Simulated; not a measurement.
# La2Au2Ge2, a composed functional: a self-consistent calculation at fixed positions

Program: an electronic-structure code (development build), plane waves with its own PAW datasets. The cell matches entry 1510164 of the Crystallography Open Database, at 0.973 times its volume per atom.

## Input

Lengths are in Å, energies in eV and positions fractional. Keys for the starting density, mixing and convergence are left out.

```yaml
crystal:
  lattice:
    - [4.420655, 0.0, 0.0]
    - [-2.210328, 3.828404, 0.0]
    - [0.0, 0.0, 8.084885]
  atoms:
    - { symbol: La, position: [0.0, 0.0, 0.0096] }
    - { symbol: La, position: [0.0, 0.0, 0.5096] }
    - { symbol: Au, position: [0.3333, 0.6667, 0.25] }
    - { symbol: Au, position: [0.6666, 0.3333, 0.75] }
    - { symbol: Ge, position: [0.3333, 0.6667, 0.7773] }
    - { symbol: Ge, position: [0.6666, 0.3333, 0.2773] }
kpoints:
  mp_grid: { grid: [3, 3, 1], shift: [0, 0, 0] }
magnetization:
  spin_polarized: false
scf:
  occupations: { method: cold, width: 0.0662 }
hamiltonian:
  pseudopotentials: { kind: paw }
  xc:
    exchange: pbe
    correlation: pbe
    exx: { coeff: 0.237, omega: 0.275 }
basis:
  ecutwfc: 420
```

## Result

The hybrid ran on the mesh above. Its free energy and density were then corrected to a 5×5×3 mesh, by adding the change that a PBE run showed between the two meshes.

- Free energy: -47409.9658 eV per cell, -7901.6610 eV per atom (its zero depends on the PAW datasets)
- Valence electrons: 88
- k-points at the start of the run: 4
- Spin: not polarised

Electrons near each atom are the smooth valence density's integral over a sphere (radii in Å: La 1.40, Au 1.40, Ge 1.40). The spheres may overlap, only waves up to 11 Å⁻¹ are summed, and the values aren't ionic charges.

| Atom | Electrons |
|---|---|
| La 1 | 8.17 |
| La 2 | 8.17 |
| Au 3 | 18.09 |
| Au 4 | 18.09 |
| Ge 5 | 13.17 |
| Ge 6 | 13.17 |

Long-wave Fourier components of the smooth valence density, as its integral over the cell times exp(-iG·r), in electrons:

| h k l | d, Å | Re | Im |
|---|---|---|---|
| 0 0 2 | 4.042 | -38.0 | 6.14 |
| 0 1 0 | 3.828 | -13.8 | 0.00 |
| 1 0 0 | 3.828 | -13.8 | -0.01 |
| 1 -1 0 | 3.828 | -13.8 | -0.01 |
| 0 1 1 | 3.460 | 4.83 | 3.17 |
| 0 1 -1 | 3.460 | -4.83 | 3.17 |
| 1 -1 1 | 3.460 | 4.83 | 3.17 |
| 1 -1 -1 | 3.460 | -4.83 | 3.17 |
| 1 0 1 | 3.460 | -4.83 | -3.17 |
| 1 0 -1 | 3.460 | 4.83 | -3.17 |
| 0 1 2 | 2.780 | 26.4 | -3.96 |
| 0 1 -2 | 2.780 | 26.4 | 3.96 |
| 1 0 2 | 2.780 | 26.4 | -3.95 |
| 1 0 -2 | 2.780 | 26.4 | 3.97 |

This state isn't known to be the ground state.
